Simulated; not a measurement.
# Pb2SrAl2, PBE: a self-consistent calculation at fixed positions

Program: an electronic-structure code (development build), plane waves with its own PAW datasets. The cell is strained, with displaced atoms. It was generated, and needn't be a real material.

## Input

Lengths are in Å, energies in eV and positions fractional. Keys for the starting density, mixing and convergence are left out.

```yaml
crystal:
  lattice:
    - [0.133108, 4.487235, 0.093301]
    - [4.746399, 0.133108, 0.011664]
    - [2.425121, 2.193127, -5.667681]
  atoms:
    - { symbol: Pb, position: [0.364178, 0.272196, 0.297609] }
    - { symbol: Pb, position: [0.606654, 0.689417, 0.734956] }
    - { symbol: Sr, position: [0.949411, 0.968336, 0.017409] }
    - { symbol: Al, position: [0.727694, 0.317863, 0.466296] }
    - { symbol: Al, position: [0.149392, 0.646689, 0.551767] }
kpoints:
  mp_grid: { grid: [4, 4, 3], shift: [0.0, 0.5, 0.0] }
magnetization:
  spin_polarized: false
scf:
  occupations: { method: fermi_dirac }
  lower_state_search: "off"
hamiltonian:
  pseudopotentials: { kind: paw }
  xc: pbe
basis:
  ecutwfc: 420
```

## Result

- Free energy: -28430.2980 eV per cell, -5686.0596 eV per atom (its zero depends on the PAW datasets)
- Energy extrapolated to zero smearing: -28430.2630 eV per cell
- Valence electrons: 44
- k-points at the start of the run: 24
- Spin: not polarised

Electrons near each atom are the smooth valence density's integral over a sphere (radii in Å: Pb 1.40, Sr 1.40, Al 1.40). The spheres may overlap, only waves up to 11 Å⁻¹ are summed, and the values aren't ionic charges.

| Atom | Electrons |
|---|---|
| Pb 1 | 12.39 |
| Pb 2 | 12.36 |
| Sr 3 | 8.05 |
| Al 4 | 2.37 |
| Al 5 | 2.30 |

Long-wave Fourier components of the smooth valence density, as its integral over the cell times exp(-iG·r), in electrons:

| h k l | d, Å | Re | Im |
|---|---|---|---|
| 0 0 1 | 5.716 | -0.62 | -0.17 |
| 0 1 0 | 4.384 | -0.25 | 0.51 |
| 0 1 1 | 4.374 | -11.0 | 0.30 |
| 1 0 0 | 4.230 | -7.72 | 0.92 |
| 1 0 1 | 4.113 | -4.35 | 1.42 |
| 1 1 1 | 3.353 | 19.4 | 3.23 |
| 1 -1 0 | 3.166 | 17.2 | -0.16 |
| 0 1 -1 | 2.975 | 19.5 | 4.77 |
| 0 1 2 | 2.966 | 13.5 | -0.86 |
| 1 0 -1 | 2.963 | 15.6 | 3.97 |
| 1 1 0 | 2.935 | -2.46 | 1.05 |
| 0 0 2 | 2.858 | -8.10 | 1.69 |
| 1 1 2 | 2.852 | 6.35 | 1.61 |
| 1 0 2 | 2.845 | 17.1 | -1.15 |

This state isn't known to be the ground state.
